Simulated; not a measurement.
# Yb2Pd4Si4, a composed functional: a self-consistent calculation at fixed positions

Program: an electronic-structure code (development build), plane waves with its own PAW datasets. The cell is disordered. It was generated, and needn't be a real material.

## Input

Lengths are in Å, energies in eV and positions fractional. Keys for the starting density, mixing and convergence are left out.

```yaml
crystal:
  lattice:
    - [5.509167, -0.398701, -0.625587]
    - [-0.714079, 6.824823, -0.701696]
    - [0.876886, 0.077382, 4.752992]
  atoms:
    - { symbol: Yb, position: [0.812425, 0.135409, 0.151488] }
    - { symbol: Yb, position: [0.134294, 0.366678, 0.648548] }
    - { symbol: Pd, position: [0.219263, 0.69, 0.267909] }
    - { symbol: Pd, position: [0.425722, 0.373002, 0.125527] }
    - { symbol: Pd, position: [0.207351, 0.908684, 0.749724] }
    - { symbol: Pd, position: [0.604517, 0.764877, 0.839032] }
    - { symbol: Si, position: [0.254754, 0.051807, 0.296619] }
    - { symbol: Si, position: [0.840946, 0.545303, 0.040607] }
    - { symbol: Si, position: [0.661623, 0.768065, 0.335725] }
    - { symbol: Si, position: [0.71057, 0.477643, 0.501062] }
kpoints:
  mp_grid: { grid: [4, 3, 4], shift: [0.0, 0.5, 0.5] }
magnetization:
  spin_polarized: false
scf:
  occupations: { method: fermi_dirac }
  lower_state_search: "off"
hamiltonian:
  pseudopotentials: { kind: paw }
  xc:
    exchange: { pbe: { weight: 1.0, kappa: 1.275, mu: 0.2009 } }
    correlation: { pbe: { weight: 1.0, beta: 0.0865 } }
basis:
  ecutwfc: 420
```

## Result

- Free energy: -57898.4552 eV per cell, -5789.8455 eV per atom (its zero depends on the PAW datasets)
- Energy extrapolated to zero smearing: -57898.3151 eV per cell
- Valence electrons: 136
- k-points at the start of the run: 24
- Spin: not polarised

Electrons near each atom are the smooth valence density's integral over a sphere (radii in Å: Yb 1.40, Pd 1.40, Si 1.40). The spheres may overlap, only waves up to 11 Å⁻¹ are summed, and the values aren't ionic charges.

| Atom | Electrons |
|---|---|
| Yb 1 | 22.18 |
| Yb 2 | 22.19 |
| Pd 3 | 17.48 |
| Pd 4 | 17.51 |
| Pd 5 | 17.22 |
| Pd 6 | 17.49 |
| Si 7 | 3.44 |
| Si 8 | 3.82 |
| Si 9 | 3.78 |
| Si 10 | 3.66 |

Long-wave Fourier components of the smooth valence density, as its integral over the cell times exp(-iG·r), in electrons:

| h k l | d, Å | Re | Im |
|---|---|---|---|
| 0 1 0 | 6.777 | -5.17 | -1.41 |
| 1 0 0 | 5.478 | 2.03 | -19.7 |
| 0 0 1 | 4.802 | 14.5 | -3.12 |
| 1 -1 0 | 4.628 | -1.66 | 28.5 |
| 0 1 -1 | 4.103 | 21.5 | -4.09 |
| 1 1 0 | 3.968 | 12.5 | 1.81 |
| 0 1 1 | 3.756 | -3.95 | 1.98 |
| 1 0 1 | 3.708 | -2.32 | 24.1 |
| 1 -1 1 | 3.528 | 7.00 | 13.9 |
| 1 0 -1 | 3.521 | -28.6 | 13.7 |
| 0 2 0 | 3.388 | -18.6 | 17.2 |
| 1 -1 -1 | 3.166 | 5.80 | -10.7 |
| 1 -2 0 | 3.107 | -25.3 | 2.90 |
| 1 1 -1 | 3.084 | -16.8 | 42.0 |

This state isn't known to be the ground state.
